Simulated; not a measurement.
# Si2Rh4N2, a composed functional: a self-consistent calculation at fixed positions

Program: an electronic-structure code (development build), plane waves with its own PAW datasets. The cell is a known structure type with other elements put in, at an estimated volume. It was generated, and needn't be a real material.

## Input

Lengths are in Å, energies in eV and positions fractional. Keys for the starting density, mixing and convergence are left out.

```yaml
crystal:
  lattice:
    - [3.619568, 0.0, 0.0]
    - [1.809784, -7.939888, 0.0]
    - [0.0, 0.0, -3.643034]
  atoms:
    - { symbol: Si, position: [0.3203, 0.3594, 0.75] }
    - { symbol: Si, position: [0.6797, 0.6406, 0.25] }
    - { symbol: Rh, position: [0.75019, 0.49962, 0.75] }
    - { symbol: Rh, position: [0.24981, 0.50038, 0.25] }
    - { symbol: "N", position: [0.09897, 0.80206, 0.75] }
    - { symbol: "N", position: [0.90103, 0.19794, 0.25] }
    - { symbol: Rh, position: [0.45339, 0.09322, 0.75] }
    - { symbol: Rh, position: [0.54661, 0.90678, 0.25] }
kpoints:
  mp_grid: { grid: [5, 3, 5], shift: [0.0, 0.0, 0.5] }
magnetization:
  spin_polarized: false
scf:
  occupations: { method: fermi_dirac, width: 0.0855 }
  lower_state_search: "off"
hamiltonian:
  pseudopotentials: { kind: paw }
  xc: { exchange: b88, correlation: pbe }
basis:
  ecutwfc: 420
```

## Result

- Free energy: -27715.4285 eV per cell, -3464.4286 eV per atom (its zero depends on the PAW datasets)
- Energy extrapolated to zero smearing: -27715.3568 eV per cell
- Valence electrons: 86
- k-points at the start of the run: 24
- Spin: not polarised

Electrons near each atom are the smooth valence density's integral over a sphere (radii in Å: Si 1.40, Rh 1.40, N 1.02). The spheres may overlap, only waves up to 11 Å⁻¹ are summed, and the values aren't ionic charges.

| Atom | Electrons |
|---|---|
| Si 1 | 5.44 |
| Si 2 | 5.44 |
| Rh 3 | 17.44 |
| Rh 4 | 17.44 |
| N 5 | 4.25 |
| N 6 | 4.25 |
| Rh 7 | 16.42 |
| Rh 8 | 16.42 |

Long-wave Fourier components of the smooth valence density, as its integral over the cell times exp(-iG·r), in electrons:

| h k l | d, Å | Re | Im |
|---|---|---|---|
| 0 1 0 | 7.940 | -6.51 | 0.00 |
| 0 2 0 | 3.970 | 28.7 | 0.00 |
| 1 0 0 | 3.529 | -18.3 | 0.00 |
| 1 1 0 | 3.529 | -18.3 | 0.00 |
| 0 1 1 | 3.311 | 8.31 | 0.00 |
| 0 1 -1 | 3.311 | -8.31 | 0.00 |
| 1 2 0 | 2.988 | -13.4 | 0.00 |
| 1 -1 0 | 2.988 | -13.4 | 0.00 |
| 0 2 1 | 2.684 | 12.6 | 0.00 |
| 0 2 -1 | 2.684 | -12.6 | 0.00 |
| 0 3 0 | 2.647 | -26.3 | 0.00 |
| 1 0 1 | 2.535 | -8.69 | 0.00 |
| 1 0 -1 | 2.535 | 8.69 | 0.00 |
| 1 1 1 | 2.535 | 8.69 | 0.00 |

This state isn't known to be the ground state.
